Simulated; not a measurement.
# NiSb, PBE +U: a self-consistent calculation at fixed positions

Program: an electronic-structure code (development build), plane waves with its own PAW datasets. The cell is a known structure type with other elements put in, at an estimated volume. It was generated, and needn't be a real material.

## Input

Lengths are in Å, energies in eV and positions fractional. Keys for the starting density, mixing and convergence are left out.

```yaml
crystal:
  lattice:
    - [0.0, 2.73730143, 2.73730143]
    - [2.73730143, 0.0, 2.73730143]
    - [2.73730143, 2.73730143, 0.0]
  atoms:
    - { symbol: Ni, position: [0.0, 0.0, 0.0], spin: 3.0 }
    - { symbol: Sb, position: [0.5, 0.5, 0.5] }
kpoints:
  mp_grid: { grid: [6, 6, 6], shift: [0.0, 0.0, 0.0] }
magnetization:
  spin_polarized: true
scf:
  occupations: { method: gaussian, width: 0.0788 }
hamiltonian:
  pseudopotentials: { kind: paw }
  xc: pbe
  hubbard:
    projectors: all-electron-ortho-atomic
    sites: [{ species: Ni, l: d, u_eff: 4.41 }]
basis:
  ecutwfc: 420
```

## Result

- Free energy: -12322.1718 eV per cell, -6161.0859 eV per atom (its zero depends on the PAW datasets)
- Energy extrapolated to zero smearing: -12322.1689 eV per cell
- Valence electrons: 33
- k-points at the start of the run: 112 (the crystal's symmetry wasn't imposed)
- Spin: collinear
- Total spin moment of the cell: about 0.5 μB

Electrons near each atom are the smooth valence density's integral over a sphere (radii in Å: Ni 1.38, Sb 1.40). The spheres may overlap, only waves up to 11 Å⁻¹ are summed, and the values aren't ionic charges. The spin moments are the program's own, from other spheres that don't overlap.

| Atom | Electrons | Spin moment, μB |
|---|---|---|
| Ni 1 | 17.51 | 0.58 |
| Sb 2 | 13.03 | -0.07 |

Eigenvalues of the Hubbard occupation matrices (spin up; spin down):

- Ni 1 3d: 0.90 0.93 0.97 0.98 0.98; 0.42 0.84 0.97 0.98 0.98

Long-wave Fourier components of the smooth valence density, as its integral over the cell times exp(-iG·r), in electrons:

| h k l | d, Å | Re | Im |
|---|---|---|---|
| 1 1 1 | 3.161 | 4.76 | 0.00 |
| 0 0 1 | 3.161 | 4.76 | 0.00 |
| 0 1 0 | 3.161 | 4.76 | 0.00 |
| 1 0 0 | 3.161 | 4.76 | 0.00 |
| 0 1 1 | 2.737 | 21.2 | 0.00 |
| 1 0 1 | 2.737 | 21.1 | 0.00 |
| 1 1 0 | 2.737 | 21.1 | 0.00 |
| 0 1 -1 | 1.936 | 15.8 | 0.00 |
| 1 0 -1 | 1.936 | 15.9 | 0.00 |
| 1 1 2 | 1.936 | 15.9 | 0.00 |
| 1 2 1 | 1.936 | 15.9 | 0.00 |
| 1 -1 0 | 1.936 | 15.9 | 0.00 |
| 2 1 1 | 1.936 | 15.8 | 0.00 |
| 2 2 1 | 1.651 | 4.20 | 0.00 |

This state isn't known to be the ground state.
